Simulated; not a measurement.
# C4O2H8, a composed functional: a self-consistent calculation at fixed positions

Program: an electronic-structure code (development build), plane waves with its own PAW datasets. The system is an isolated atom, molecule or cluster in a periodic box.

## Input

Lengths are in Å, energies in eV and positions fractional. Keys for the starting density, mixing and convergence are left out.

```yaml
crystal:
  lattice:
    - [14.012979, 0.0, 0.0]
    - [0.0, 11.869221, 0.0]
    - [0.0, 0.0, 14.042683]
  atoms:
    - { symbol: C, position: [0.593264582, 0.5654175, 0.385419669] }
    - { symbol: C, position: [0.520131004, 0.502562847, 0.450737422] }
    - { symbol: O, position: [0.674806362, 0.576285877, 0.414292745] }
    - { symbol: O, position: [0.527530125, 0.529715676, 0.537392089] }
    - { symbol: C, position: [0.470060353, 0.469835009, 0.594525622] }
    - { symbol: C, position: [0.366881751, 0.509594086, 0.573789663] }
    - { symbol: H, position: [0.556477547, 0.616071557, 0.324505758] }
    - { symbol: H, position: [0.458105991, 0.504270281, 0.416198295] }
    - { symbol: H, position: [0.538305453, 0.408902757, 0.442780221] }
    - { symbol: H, position: [0.482025494, 0.480650726, 0.675494242] }
    - { symbol: H, position: [0.467058867, 0.383928443, 0.577583937] }
    - { symbol: H, position: [0.325193638, 0.445999975, 0.556867954] }
    - { symbol: H, position: [0.364481011, 0.590074848, 0.529246148] }
    - { symbol: H, position: [0.340975316, 0.550444853, 0.638786231] }
kpoints:
  mp_grid: { grid: [1, 1, 1], shift: [0.0, 0.0, 0.0] }
magnetization:
  spin_polarized: false
scf:
  occupations: { method: fermi_dirac, width: 0.0397 }
  lower_state_search: "off"
hamiltonian:
  pseudopotentials: { kind: paw }
  xc:
    exchange: { pbe: { weight: 1.0, kappa: 1.204, mu: 0.1155 } }
    correlation: { pbe: { weight: 1.0, beta: 0.0452 } }
basis:
  ecutwfc: 420
```

## Result

- Free energy: -2229.8005 eV per cell, -159.2715 eV per atom (its zero depends on the PAW datasets)
- Energy extrapolated to zero smearing: -2229.8005 eV per cell
- Valence electrons: 36
- k-points at the start of the run: 1
- Spin: not polarised

Electrons near each atom are the smooth valence density's integral over a sphere (radii in Å: C 1.06, O 0.95, H 0.66). The spheres may overlap, only waves up to 11 Å⁻¹ are summed, and the values aren't ionic charges.

| Atom | Electrons |
|---|---|
| C 1 | 4.94 |
| C 2 | 5.34 |
| O 3 | 5.89 |
| O 4 | 6.25 |
| C 5 | 4.98 |
| C 6 | 4.69 |
| H 7 | 0.79 |
| H 8 | 1.02 |
| H 9 | 0.82 |
| H 10 | 0.80 |
| H 11 | 0.94 |
| H 12 | 1.02 |
| H 13 | 0.80 |
| H 14 | 0.87 |

Long-wave Fourier components of the smooth valence density, as its integral over the cell times exp(-iG·r), in electrons:

| h k l | d, Å | Re | Im |
|---|---|---|---|
| 0 0 1 | 14.043 | -30.3 | -0.57 |
| 1 0 0 | 14.013 | -28.3 | 3.08 |
| 0 1 0 | 11.869 | -32.9 | 4.88 |
| 1 0 1 | 9.919 | 30.9 | -2.83 |
| 1 0 -1 | 9.919 | 16.7 | -2.00 |
| 0 1 1 | 9.065 | 30.7 | -3.83 |
| 0 1 -1 | 9.065 | 24.8 | -3.85 |
| 1 1 0 | 9.057 | 22.6 | -5.14 |
| 1 -1 0 | 9.057 | 29.3 | 0.43 |
| 1 1 1 | 7.611 | -27.7 | 6.69 |
| 1 1 -1 | 7.611 | -10.9 | 1.31 |
| 1 -1 1 | 7.611 | -28.9 | -1.49 |
| 1 -1 -1 | 7.611 | -20.4 | 0.94 |
| 0 0 2 | 7.021 | 16.8 | 0.56 |

This state isn't known to be the ground state.
